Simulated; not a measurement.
# F10Ag2B2, a composed functional: a self-consistent calculation at fixed positions

Program: an electronic-structure code (development build), plane waves with its own PAW datasets. The cell is strained, with displaced atoms. It was generated, and needn't be a real material.

## Input

Lengths are in Å, energies in eV and positions fractional. Keys for the starting density, mixing and convergence are left out.

```yaml
crystal:
  lattice:
    - [6.704749, -0.012398, -0.009495]
    - [-0.012398, 6.715991, 0.010004]
    - [-0.005686, 0.00599, 4.043617]
  atoms:
    - { symbol: F, position: [0.313998, 0.593059, 0.202945] }
    - { symbol: F, position: [0.908541, 0.315474, 0.20264] }
    - { symbol: F, position: [0.186216, 0.909504, 0.206462] }
    - { symbol: F, position: [0.588561, 0.181809, 0.196269] }
    - { symbol: F, position: [0.686635, 0.407685, 0.799952] }
    - { symbol: F, position: [0.09419, 0.683328, 0.795746] }
    - { symbol: F, position: [0.819006, 0.092294, 0.798889] }
    - { symbol: F, position: [0.410138, 0.810155, 0.8009] }
    - { symbol: F, position: [0.252404, 0.250632, 0.69915] }
    - { symbol: F, position: [0.7448, 0.750654, 0.297248] }
    - { symbol: Ag, position: [0.248638, 0.255064, 0.187107] }
    - { symbol: Ag, position: [0.754565, 0.750243, 0.81065] }
    - { symbol: B, position: [0.246921, 0.754564, 0.999134] }
    - { symbol: B, position: [0.749198, 0.253723, 0.997951] }
kpoints:
  mp_grid: { grid: [3, 3, 5], shift: [0.0, 0.5, 0.5] }
magnetization:
  spin_polarized: false
scf:
  occupations: { method: cold, width: 0.2874 }
  lower_state_search: "off"
hamiltonian:
  pseudopotentials: { kind: paw }
  xc: { exchange: { pbe: 0.34, b88: 0.66 }, correlation: pbe }
basis:
  ecutwfc: 420
```

## Result

- Free energy: -23612.7166 eV per cell, -1686.6226 eV per atom (its zero depends on the PAW datasets)
- Energy extrapolated to zero smearing: -23612.7026 eV per cell
- Valence electrons: 114
- k-points at the start of the run: 23
- Spin: not polarised

Electrons near each atom are the smooth valence density's integral over a sphere (radii in Å: F 0.96, Ag 1.40, B 1.15). The spheres may overlap, only waves up to 11 Å⁻¹ are summed, and the values aren't ionic charges.

| Atom | Electrons |
|---|---|
| F 1 | 6.81 |
| F 2 | 6.82 |
| F 3 | 6.82 |
| F 4 | 6.81 |
| F 5 | 6.85 |
| F 6 | 6.83 |
| F 7 | 6.81 |
| F 8 | 6.83 |
| F 9 | 6.68 |
| F 10 | 6.68 |
| Ag 11 | 17.91 |
| Ag 12 | 17.91 |
| B 13 | 5.92 |
| B 14 | 5.90 |

Long-wave Fourier components of the smooth valence density, as its integral over the cell times exp(-iG·r), in electrons:

| h k l | d, Å | Re | Im |
|---|---|---|---|
| 0 1 0 | 6.716 | -0.58 | 0.08 |
| 1 0 0 | 6.705 | 0.37 | -0.23 |
| 1 -1 0 | 4.754 | 14.8 | 0.65 |
| 1 1 0 | 4.736 | -14.9 | 0.50 |
| 0 0 1 | 4.044 | 25.3 | 0.01 |
| 0 1 1 | 3.469 | -22.5 | -0.29 |
| 1 0 -1 | 3.467 | 22.5 | -0.25 |
| 0 1 -1 | 3.460 | 22.1 | -0.36 |
| 1 0 1 | 3.458 | -22.7 | 0.73 |
| 0 2 0 | 3.358 | -47.3 | 0.56 |
| 2 0 0 | 3.352 | -47.0 | 0.56 |
| 1 -1 -1 | 3.086 | -3.34 | -0.06 |
| 1 1 1 | 3.075 | 2.01 | 0.65 |
| 1 1 -1 | 3.075 | 2.78 | -0.12 |

This state isn't known to be the ground state.
